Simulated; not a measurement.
# Al4Li4O8, a composed functional: a self-consistent calculation at fixed positions

Program: an electronic-structure code (development build), plane waves with its own PAW datasets. The cell is a known structure type with other elements put in, at an estimated volume, with no exact symmetry. It was generated, and needn't be a real material.

## Input

Lengths are in Å, energies in eV and positions fractional. Keys for the starting density, mixing and convergence are left out.

```yaml
crystal:
  lattice:
    - [5.17642121, 0.00358317, -0.00677439]
    - [0.00358317, 5.15189215, 0.00472317]
    - [-0.00824864, 0.00575077, 6.25293553]
  atoms:
    - { symbol: Al, position: [0.169234, 0.184584, 0.027368] }
    - { symbol: Al, position: [0.330333, 0.675892, 0.239012] }
    - { symbol: Al, position: [0.835088, 0.82706, 0.501044] }
    - { symbol: Al, position: [0.682093, 0.314731, 0.760743] }
    - { symbol: Li, position: [0.840264, 0.803487, 0.005848] }
    - { symbol: Li, position: [0.702164, 0.328789, 0.244302] }
    - { symbol: Li, position: [0.191365, 0.189369, 0.515673] }
    - { symbol: Li, position: [0.309014, 0.692848, 0.737814] }
    - { symbol: O, position: [0.21349, 0.831984, 0.025774] }
    - { symbol: O, position: [0.672938, 0.709944, 0.278925] }
    - { symbol: O, position: [0.794247, 0.166404, 0.526673] }
    - { symbol: O, position: [0.324186, 0.299657, 0.785549] }
    - { symbol: O, position: [0.714638, 0.654324, 0.719604] }
    - { symbol: O, position: [0.161899, 0.792485, 0.489198] }
    - { symbol: O, position: [0.281309, 0.365262, 0.228513] }
    - { symbol: O, position: [0.846395, 0.202161, 0.971234] }
kpoints:
  mp_grid: { grid: [4, 4, 3], shift: [0.5, 0.5, 0.5] }
magnetization:
  spin_polarized: false
scf:
  occupations: { method: fermi_dirac }
  lower_state_search: "off"
hamiltonian:
  pseudopotentials: { kind: paw }
  xc: { exchange: b88, correlation: pbe }
basis:
  ecutwfc: 420
```

## Result

- Free energy: -7551.5012 eV per cell, -471.9688 eV per atom (its zero depends on the PAW datasets)
- Energy extrapolated to zero smearing: -7551.5012 eV per cell
- Valence electrons: 72
- k-points at the start of the run: 24
- Spin: not polarised

Electrons near each atom are the smooth valence density's integral over a sphere (radii in Å: Al 1.40, Li 1.40, O 0.95). The spheres may overlap, only waves up to 11 Å⁻¹ are summed, and the values aren't ionic charges.

| Atom | Electrons |
|---|---|
| Al 1 | 4.65 |
| Al 2 | 4.92 |
| Al 3 | 4.81 |
| Al 4 | 4.51 |
| Li 5 | 3.50 |
| Li 6 | 3.40 |
| Li 7 | 3.44 |
| Li 8 | 3.70 |
| O 9 | 5.88 |
| O 10 | 5.87 |
| O 11 | 5.86 |
| O 12 | 5.81 |
| O 13 | 5.85 |
| O 14 | 5.86 |
| O 15 | 5.96 |
| O 16 | 5.93 |

Long-wave Fourier components of the smooth valence density, as the integral over the cell of the density times exp(-iG·r), in electrons:

| h k l | d, Å | Re | Im |
|---|---|---|---|
| 0 0 1 | 6.253 | -0.08 | 0.51 |
| 1 0 0 | 5.176 | 2.23 | -0.43 |
| 0 1 0 | 5.152 | -1.59 | 0.75 |
| 1 0 -1 | 3.993 | 1.64 | -2.91 |
| 1 0 1 | 3.982 | -1.13 | -2.36 |
| 0 1 1 | 3.980 | 2.45 | -1.67 |
| 0 1 -1 | 3.973 | -2.67 | -3.18 |
| 1 1 0 | 3.654 | 7.67 | 0.03 |
| 1 -1 0 | 3.649 | 6.99 | 1.10 |
| 1 -1 -1 | 3.156 | -2.03 | 0.55 |
| 1 1 -1 | 3.156 | -0.38 | -1.15 |
| 1 1 1 | 3.154 | 0.64 | -0.41 |
| 1 -1 1 | 3.147 | 2.10 | 0.37 |
| 0 0 2 | 3.127 | 0.42 | -1.20 |

This state isn't known to be the ground state.
